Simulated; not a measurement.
# Co2F6Na2, PBE +U: a self-consistent calculation at fixed positions

Program: an electronic-structure code (development build), plane waves with its own PAW datasets. The cell is a known structure type with other elements put in, at an estimated volume. It was generated, and needn't be a real material.

## Input

Lengths are in Å, energies in eV and positions fractional. Keys for the starting density, mixing and convergence are left out.

```yaml
crystal:
  lattice:
    - [0.0, 4.15389468, 4.15389468]
    - [4.15389468, 0.0, 4.15389468]
    - [4.15389468, 4.15389468, 0.0]
  atoms:
    - { symbol: Co, position: [0.0, 0.0, 0.0], spin: 3.0 }
    - { symbol: Co, position: [0.5, 0.5, 0.5], spin: -3.0 }
    - { symbol: F, position: [0.75, 0.25, 0.25] }
    - { symbol: F, position: [0.25, 0.75, 0.75] }
    - { symbol: F, position: [0.25, 0.75, 0.25] }
    - { symbol: F, position: [0.75, 0.25, 0.75] }
    - { symbol: F, position: [0.25, 0.25, 0.75] }
    - { symbol: F, position: [0.75, 0.75, 0.25] }
    - { symbol: Na, position: [0.25, 0.25, 0.25] }
    - { symbol: Na, position: [0.75, 0.75, 0.75] }
kpoints:
  mp_grid: { grid: [4, 4, 4], shift: [0.0, 0.0, 0.0] }
magnetization:
  spin_polarized: true
scf:
  occupations: { method: fermi_dirac, width: 0.0931 }
hamiltonian:
  pseudopotentials: { kind: paw }
  xc: pbe
  hubbard:
    projectors: all-electron-ortho-atomic
    sites: [{ species: Co, l: d, u_eff: 5.82 }]
basis:
  ecutwfc: 420
```

## Result

- Free energy: -18077.9286 eV per cell, -1807.7929 eV per atom (its zero depends on the PAW datasets)
- Energy extrapolated to zero smearing: -18077.9286 eV per cell
- Valence electrons: 94
- k-points at the start of the run: 36 (the crystal's symmetry wasn't imposed)
- Spin: collinear
- Total spin moment of the cell: about 0.0 μB

Electrons near each atom are the smooth valence density's integral over a sphere (radii in Å: Co 1.39, F 0.96, Na 1.40). The spheres may overlap, only waves up to 11 Å⁻¹ are summed, and the values aren't ionic charges. The spin moments are the program's own, from other spheres that don't overlap.

| Atom | Electrons | Spin moment, μB |
|---|---|---|
| Co 1 | 16.17 | 2.65 |
| Co 2 | 16.17 | -2.65 |
| F 3 | 6.71 | 0.00 |
| F 4 | 6.71 | 0.00 |
| F 5 | 6.71 | 0.00 |
| F 6 | 6.71 | 0.00 |
| F 7 | 6.71 | 0.00 |
| F 8 | 6.71 | 0.00 |
| Na 9 | 8.08 | 0.00 |
| Na 10 | 8.08 | 0.00 |

Long-wave Fourier components of the smooth valence density, as the integral over the cell of the density times exp(-iG·r), in electrons:

| h k l | d, Å | Re | Im |
|---|---|---|---|
| 0 1 1 | 4.154 | 25.8 | 0.00 |
| 1 0 1 | 4.154 | 25.8 | 0.00 |
| 1 1 0 | 4.154 | 25.8 | 0.00 |
| 0 1 -1 | 2.937 | 26.6 | 0.00 |
| 1 0 -1 | 2.937 | 26.7 | 0.00 |
| 1 1 2 | 2.937 | 26.7 | 0.00 |
| 1 2 1 | 2.937 | 26.7 | 0.00 |
| 1 -1 0 | 2.937 | 26.7 | 0.00 |
| 2 1 1 | 2.937 | 26.7 | 0.00 |
| 1 0 2 | 2.505 | -0.04 | 0.00 |
| 1 1 -1 | 2.505 | 0.04 | 0.00 |
| 1 2 0 | 2.505 | -0.04 | 0.00 |
| 1 2 2 | 2.505 | -0.07 | 0.00 |
| 1 -1 1 | 2.505 | 0.04 | 0.00 |

This state isn't known to be the ground state.
